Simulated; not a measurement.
# Pd5Eu, a composed functional: a self-consistent calculation at fixed positions

Program: an electronic-structure code (development build), plane waves with its own PAW datasets. The cell is a known structure type with other elements put in, at an estimated volume. It was generated, and needn't be a real material.

## Input

Lengths are in Å, energies in eV and positions fractional. Keys for the starting density, mixing and convergence are left out.

```yaml
crystal:
  lattice:
    - [2.621231, 4.540101, 0.0]
    - [-2.621231, 4.540101, 0.0]
    - [0.0, 0.0, 4.219621]
  atoms:
    - { symbol: Pd, position: [0.5, 0.5, 0.5] }
    - { symbol: Pd, position: [0.5, 0.0, 0.5] }
    - { symbol: Pd, position: [0.0, 0.5, 0.5] }
    - { symbol: Eu, position: [0.0, 0.0, 0.0] }
    - { symbol: Pd, position: [0.3333, 0.3334, 0.0] }
    - { symbol: Pd, position: [0.6666, 0.6667, 0.0] }
kpoints:
  mp_grid: { grid: [2, 2, 3], shift: [0, 0, 0] }
magnetization:
  spin_polarized: false
scf:
  occupations: { method: fermi_dirac }
hamiltonian:
  pseudopotentials: { kind: paw }
  xc:
    exchange: hjs_pbesol
    correlation: pbesol
    exx: { coeff: 0.151, omega: 0.265 }
basis:
  ecutwfc: 420
```

## Result

The hybrid ran on the mesh above. Its free energy and density were then corrected to a 4×4×4 mesh, by adding the change that a PBEsol run showed between the two meshes.

- Free energy: -43271.8149 eV per cell, -7211.9692 eV per atom (its zero depends on the PAW datasets)
- Valence electrons: 107
- Spin: not polarised

Electrons near each atom are the smooth valence density's integral over a sphere (radii in Å: Pd 1.40, Eu 1.40). The spheres may overlap, only waves up to 11 Å⁻¹ are summed, and the values aren't ionic charges.

| Atom | Electrons |
|---|---|
| Pd 1 | 17.59 |
| Pd 2 | 17.59 |
| Pd 3 | 17.60 |
| Eu 4 | 14.60 |
| Pd 5 | 17.59 |
| Pd 6 | 17.59 |

Long-wave Fourier components of the smooth valence density, as the integral over the cell of the density times exp(-iG·r), in electrons:

| h k l | d, Å | Re | Im |
|---|---|---|---|
| 0 1 0 | 4.540 | -16.9 | 0.00 |
| 1 0 0 | 4.540 | -16.9 | 0.00 |
| 1 1 0 | 4.540 | -16.9 | 0.00 |
| 0 0 1 | 4.220 | -2.05 | 0.00 |
| 0 1 1 | 3.091 | 9.75 | 0.00 |
| 0 1 -1 | 3.091 | 9.75 | 0.00 |
| 1 0 1 | 3.091 | 9.75 | 0.00 |
| 1 0 -1 | 3.091 | 9.75 | 0.00 |
| 1 1 1 | 3.091 | 9.75 | 0.00 |
| 1 1 -1 | 3.091 | 9.75 | 0.00 |
| 1 -1 0 | 2.621 | 18.5 | 0.01 |
| 1 2 0 | 2.621 | 18.5 | -0.01 |
| 2 1 0 | 2.621 | 18.5 | 0.01 |
| 0 2 0 | 2.270 | 24.5 | 0.01 |

This state isn't known to be the ground state. Spin polarisation was switched off, and a magnetic state may lie much lower.
